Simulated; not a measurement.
# Ce2O6B2, PBE: a self-consistent calculation at fixed positions

Program: an electronic-structure code (development build), plane waves with its own PAW datasets. The cell is strained, with displaced atoms. It was generated, and needn't be a real material.

## Input

Lengths are in Å, energies in eV and positions fractional. Keys for the starting density, mixing and convergence are left out.

```yaml
crystal:
  lattice:
    - [6.096856, 0.027994, -0.08675]
    - [0.022473, 4.911762, -0.027249]
    - [-1.257856, -0.026744, 3.828497]
  atoms:
    - { symbol: Ce, position: [0.753806, 0.243931, 0.590186] }
    - { symbol: Ce, position: [0.237371, 0.739883, 0.346351] }
    - { symbol: O, position: [0.360656, 0.265772, 0.287114] }
    - { symbol: O, position: [0.600327, 0.751315, 0.673408] }
    - { symbol: B, position: [0.203639, 0.257512, 0.00012] }
    - { symbol: B, position: [0.775281, 0.756653, 0.976053] }
    - { symbol: O, position: [0.161789, 0.006924, 0.829598] }
    - { symbol: O, position: [0.829418, 0.518713, 0.149524] }
    - { symbol: O, position: [0.828059, 0.995152, 0.177578] }
    - { symbol: O, position: [0.187213, 0.478855, 0.869183] }
kpoints:
  mp_grid: { grid: [3, 4, 5], shift: [0.0, 0.5, 0.0] }
magnetization:
  spin_polarized: false
scf:
  occupations: { method: fermi_dirac }
  lower_state_search: "off"
hamiltonian:
  pseudopotentials: { kind: paw }
  xc: pbe
basis:
  ecutwfc: 420
```

## Result

- Free energy: -16878.4151 eV per cell, -1687.8415 eV per atom (its zero depends on the PAW datasets)
- Energy extrapolated to zero smearing: -16878.1684 eV per cell
- Valence electrons: 66
- k-points at the start of the run: 30
- Spin: not polarised

Electrons near each atom are the smooth valence density's integral over a sphere (radii in Å: Ce 1.40, O 0.95, B 1.15). The spheres may overlap, only waves up to 11 Å⁻¹ are summed, and the values aren't ionic charges.

| Atom | Electrons |
|---|---|
| Ce 1 | 9.41 |
| Ce 2 | 9.48 |
| O 3 | 6.06 |
| O 4 | 5.95 |
| B 5 | 7.01 |
| B 6 | 5.67 |
| O 7 | 5.89 |
| O 8 | 5.92 |
| O 9 | 5.90 |
| O 10 | 6.11 |

Long-wave Fourier components of the smooth valence density, as its integral over the cell times exp(-iG·r), in electrons:

| h k l | d, Å | Re | Im |
|---|---|---|---|
| 1 0 0 | 5.765 | 4.31 | -1.04 |
| 0 1 0 | 4.911 | -0.63 | -0.16 |
| 0 0 1 | 3.810 | 1.84 | -2.51 |
| 1 0 -1 | 3.798 | 8.56 | -1.82 |
| 1 1 0 | 3.748 | 2.02 | 0.85 |
| 1 -1 0 | 3.729 | -0.07 | 2.27 |
| 0 1 -1 | 3.026 | -0.42 | -1.01 |
| 1 1 -1 | 3.025 | -16.4 | 1.00 |
| 0 1 1 | 2.995 | -2.62 | 1.12 |
| 1 -1 -1 | 2.984 | 12.9 | -1.48 |
| 2 0 0 | 2.883 | -20.1 | -0.32 |
| 1 0 1 | 2.788 | 8.34 | -2.95 |
| 2 0 -1 | 2.774 | -21.0 | -2.41 |
| 2 1 0 | 2.492 | 7.73 | 0.98 |

This state isn't known to be the ground state.
